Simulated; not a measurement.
# SeK, r2SCAN: a self-consistent calculation at fixed positions

Program: an electronic-structure code (development build), plane waves with its own PAW datasets. The system is an isolated atom, molecule or cluster in a periodic box.

## Input

Lengths are in Å, energies in eV and positions fractional. Keys for the starting density, mixing and convergence are left out.

```yaml
crystal:
  lattice:
    - [13.96007, 0.0, 0.0]
    - [0.0, 12.855734, 0.0]
    - [0.0, 0.0, 10.858348]
  atoms:
    - { symbol: Se, position: [0.00167, 0.128492, 0.622358] }
    - { symbol: K, position: [0.209386, 0.903166, 0.717115] }
kpoints:
  mp_grid: { grid: [1, 1, 1], shift: [0.0, 0.0, 0.0] }
magnetization:
  spin_polarized: false
scf:
  occupations: { method: gaussian, width: 0.0494 }
  lower_state_search: "off"
hamiltonian:
  pseudopotentials: { kind: paw }
  xc: r2scan
basis:
  ecutwfc: 500
```

## Result

- Free energy: -7018.4980 eV per cell, -3509.2490 eV per atom (its zero depends on the PAW datasets)
- Energy extrapolated to zero smearing: -7018.4758 eV per cell
- Valence electrons: 25
- k-points at the start of the run: 1
- Spin: not polarised

Electrons near each atom are the smooth valence density's integral over a sphere (radii in Å: Se 1.40, K 1.40). The spheres may overlap, only waves up to 11 Å⁻¹ are summed, and the values aren't ionic charges.

| Atom | Electrons |
|---|---|
| Se 1 | 14.67 |
| K 2 | 7.76 |

Long-wave Fourier components of the smooth valence density, as its integral over the cell times exp(-iG·r), in electrons:

| h k l | d, Å | Re | Im |
|---|---|---|---|
| 1 0 0 | 13.960 | 18.4 | -7.95 |
| 0 1 0 | 12.856 | 17.8 | -7.20 |
| 0 0 1 | 10.858 | -13.2 | 18.9 |
| 1 1 0 | 9.457 | 16.7 | -16.6 |
| 1 -1 0 | 9.457 | 8.54 | 3.94 |
| 1 0 1 | 8.571 | -4.23 | 14.5 |
| 1 0 -1 | 8.571 | -19.1 | -11.1 |
| 0 1 1 | 8.295 | -5.50 | 20.9 |
| 0 1 -1 | 8.295 | -12.6 | -6.53 |
| 1 1 1 | 7.131 | 3.84 | 21.8 |
| 1 1 -1 | 7.131 | -21.1 | -3.83 |
| 1 -1 1 | 7.131 | -7.79 | -1.31 |
| 1 -1 -1 | 7.131 | -6.51 | -11.3 |
| 2 0 0 | 6.980 | 8.65 | -4.09 |

This state isn't known to be the ground state.
